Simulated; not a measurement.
# LuKP2, r2SCAN: a self-consistent calculation at fixed positions

Program: an electronic-structure code (development build), plane waves with its own PAW datasets. The cell is a known structure type with other elements put in, at an estimated volume. It was generated, and needn't be a real material.

## Input

Lengths are in Å, energies in eV and positions fractional. Keys for the starting density, mixing and convergence are left out.

```yaml
crystal:
  lattice:
    - [3.898138, 0.0, 0.0]
    - [-1.949069, 3.375892, 0.0]
    - [-1.949069, 1.125297, 7.196433]
  atoms:
    - { symbol: Lu, position: [0.5, 0.5, 0.5] }
    - { symbol: K, position: [0.0, 0.0, 0.0] }
    - { symbol: P, position: [0.23369, 0.76631, 0.70107] }
    - { symbol: P, position: [0.76631, 0.23369, 0.29893] }
kpoints:
  mp_grid: { grid: [5, 5, 3], shift: [0.5, 0.5, 0.5] }
magnetization:
  spin_polarized: false
scf:
  occupations: { method: methfessel_paxton, width: 0.103 }
  lower_state_search: "off"
hamiltonian:
  pseudopotentials: { kind: paw }
  xc: r2scan
basis:
  ecutwfc: 500
```

## Result

- Free energy: -17806.9945 eV per cell, -4451.7486 eV per atom (its zero depends on the PAW datasets)
- Energy extrapolated to zero smearing: -17806.9951 eV per cell
- Valence electrons: 44
- k-points at the start of the run: 24
- Spin: not polarised

Electrons near each atom are the smooth valence density's integral over a sphere (radii in Å: Lu 1.40, K 1.40, P 1.39). The spheres may overlap, only waves up to 11 Å⁻¹ are summed, and the values aren't ionic charges.

| Atom | Electrons |
|---|---|
| Lu 1 | 23.05 |
| K 2 | 7.92 |
| P 3 | 4.47 |
| P 4 | 4.47 |

Long-wave Fourier components of the smooth valence density, as its integral over the cell times exp(-iG·r), in electrons:

| h k l | d, Å | Re | Im |
|---|---|---|---|
| 0 0 1 | 7.196 | -17.8 | 0.00 |
| 0 0 2 | 3.598 | 20.5 | 0.00 |
| 0 1 0 | 3.335 | -12.2 | 0.00 |
| 1 0 0 | 3.335 | -12.2 | 0.00 |
| 1 -1 -1 | 3.335 | -12.2 | 0.00 |
| 0 1 1 | 3.222 | 19.2 | 0.00 |
| 1 -1 0 | 3.222 | 19.2 | 0.00 |
| 1 0 -1 | 3.222 | 19.2 | 0.00 |
| 0 1 -1 | 2.862 | 24.5 | 0.00 |
| 1 0 1 | 2.862 | 24.5 | 0.00 |
| 1 -1 -2 | 2.862 | 24.5 | 0.00 |
| 0 1 2 | 2.659 | -10.1 | 0.00 |
| 1 0 -2 | 2.659 | -10.1 | 0.00 |
| 1 -1 1 | 2.659 | -10.1 | 0.00 |

This state isn't known to be the ground state.
